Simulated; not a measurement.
# LaNiGa3, PBE with spin-orbit coupling: a self-consistent calculation at fixed positions

Program: an electronic-structure code (development build), plane waves with its own PAW datasets. The cell is a known structure type with other elements put in, at an estimated volume. It was generated, and needn't be a real material.

## Input

Lengths are in Å, energies in eV and positions fractional. Keys for the starting density, mixing and convergence are left out.

```yaml
crystal:
  lattice:
    - [0.0, 4.249494, 0.0]
    - [4.249494, 0.0, 0.0]
    - [2.124747, 2.124747, -5.182384]
  atoms:
    - { symbol: La, position: [0.1336, 0.1336, 0.7328] }
    - { symbol: Ni, position: [0.5204, 0.5204, 0.9592], spin: 2, spin_axis: [0.35469, 0.35469, -0.8651] }
    - { symbol: Ga, position: [0.8827, 0.3827, 0.2346] }
    - { symbol: Ga, position: [0.3827, 0.8827, 0.2346] }
    - { symbol: Ga, position: [0.7515, 0.7515, 0.497] }
kpoints:
  mp_grid: { grid: [5, 5, 4], shift: [0.5, 0.5, 0.0] }
magnetization:
  noncollinear: true
  spin_orbit: true
scf:
  occupations: { method: fermi_dirac }
hamiltonian:
  pseudopotentials: { kind: paw_fr }
  xc: pbe
basis:
  ecutwfc: 420
```

## Result

- Free energy: -23447.5472 eV per cell, -4689.5094 eV per atom (its zero depends on the PAW datasets)
- Energy extrapolated to zero smearing: -23447.5066 eV per cell
- Valence electrons: 68
- k-points at the start of the run: 55
- Spin: spinor wavefunctions, with every site's spin moment under 0.01 μB

Electrons near each atom are the smooth valence density's integral over a sphere (radii in Å: La 1.40, Ni 1.38, Ga 1.40). The spheres may overlap, only waves up to 11 Å⁻¹ are summed, and the values aren't ionic charges.

| Atom | Electrons |
|---|---|
| La 1 | 8.18 |
| Ni 2 | 17.72 |
| Ga 3 | 12.19 |
| Ga 4 | 12.19 |
| Ga 5 | 12.42 |

Long-wave Fourier components of the smooth valence density, as its integral over the cell times exp(-iG·r), in electrons:

| h k l | d, Å | Re | Im |
|---|---|---|---|
| 0 0 1 | 5.182 | 5.85 | -11.0 |
| 0 1 0 | 3.932 | -11.1 | 7.95 |
| 0 1 1 | 3.932 | -11.1 | -7.95 |
| 1 0 0 | 3.932 | -11.1 | 7.95 |
| 1 0 1 | 3.932 | -11.1 | -7.95 |
| 1 1 1 | 3.005 | 8.44 | 0.00 |
| 1 -1 0 | 3.005 | 8.44 | 0.00 |
| 0 1 2 | 2.681 | -14.7 | 5.57 |
| 0 1 -1 | 2.681 | -14.7 | -5.57 |
| 1 0 2 | 2.681 | -14.7 | 5.57 |
| 1 0 -1 | 2.681 | -14.7 | -5.57 |
| 1 1 0 | 2.599 | 1.89 | -22.6 |
| 1 1 2 | 2.599 | 1.89 | 22.6 |
| 1 -1 1 | 2.599 | 1.89 | 22.6 |

This state isn't known to be the ground state.
